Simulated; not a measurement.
# ScF, r2SCAN: a self-consistent calculation at fixed positions

Program: an electronic-structure code (development build), plane waves with its own PAW datasets. The system is an isolated atom, molecule or cluster in a periodic box.

## Input

Lengths are in Å, energies in eV and positions fractional. Keys for the starting density, mixing and convergence are left out.

```yaml
crystal:
  lattice:
    - [11.373903, 0.0, 0.0]
    - [0.0, 9.997365, 0.0]
    - [0.0, 0.0, 10.45864]
  atoms:
    - { symbol: Sc, position: [0.673469, 0.416111, 0.856607] }
    - { symbol: F, position: [0.71425, 0.554369, 0.677596] }
kpoints:
  mp_grid: { grid: [1, 1, 1], shift: [0.0, 0.0, 0.0] }
magnetization:
  spin_polarized: false
scf:
  occupations: { method: fermi_dirac, width: 0.077 }
  lower_state_search: "off"
hamiltonian:
  pseudopotentials: { kind: paw }
  xc: r2scan
basis:
  ecutwfc: 500
```

## Result

- Free energy: -2946.9362 eV per cell, -1473.4681 eV per atom (its zero depends on the PAW datasets)
- Energy extrapolated to zero smearing: -2946.8726 eV per cell
- Valence electrons: 18
- k-points at the start of the run: 1
- Spin: not polarised

Electrons near each atom are the smooth valence density's integral over a sphere (radii in Å: Sc 1.40, F 0.96). The spheres may overlap, only waves up to 11 Å⁻¹ are summed, and the values aren't ionic charges.

| Atom | Electrons |
|---|---|
| Sc 1 | 9.06 |
| F 2 | 6.60 |

Long-wave Fourier components of the smooth valence density, as its integral over the cell times exp(-iG·r), in electrons:

| h k l | d, Å | Re | Im |
|---|---|---|---|
| 1 0 0 | 11.374 | -6.23 | 16.0 |
| 0 0 1 | 10.459 | 2.93 | 14.3 |
| 0 1 0 | 9.997 | -15.3 | -2.49 |
| 1 0 1 | 7.699 | -14.8 | -2.74 |
| 1 0 -1 | 7.699 | 10.8 | 6.97 |
| 1 1 0 | 7.509 | 7.07 | -12.1 |
| 1 -1 0 | 7.509 | 3.41 | -15.3 |
| 0 1 1 | 7.227 | -0.50 | -16.2 |
| 0 1 -1 | 7.227 | -3.64 | 8.37 |
| 1 1 1 | 6.100 | 14.9 | 5.23 |
| 1 1 -1 | 6.100 | -4.88 | -5.16 |
| 1 -1 1 | 6.100 | 10.4 | 0.09 |
| 1 -1 -1 | 6.100 | -14.1 | -5.91 |
| 2 0 0 | 5.687 | -11.1 | -10.0 |

This state isn't known to be the ground state.
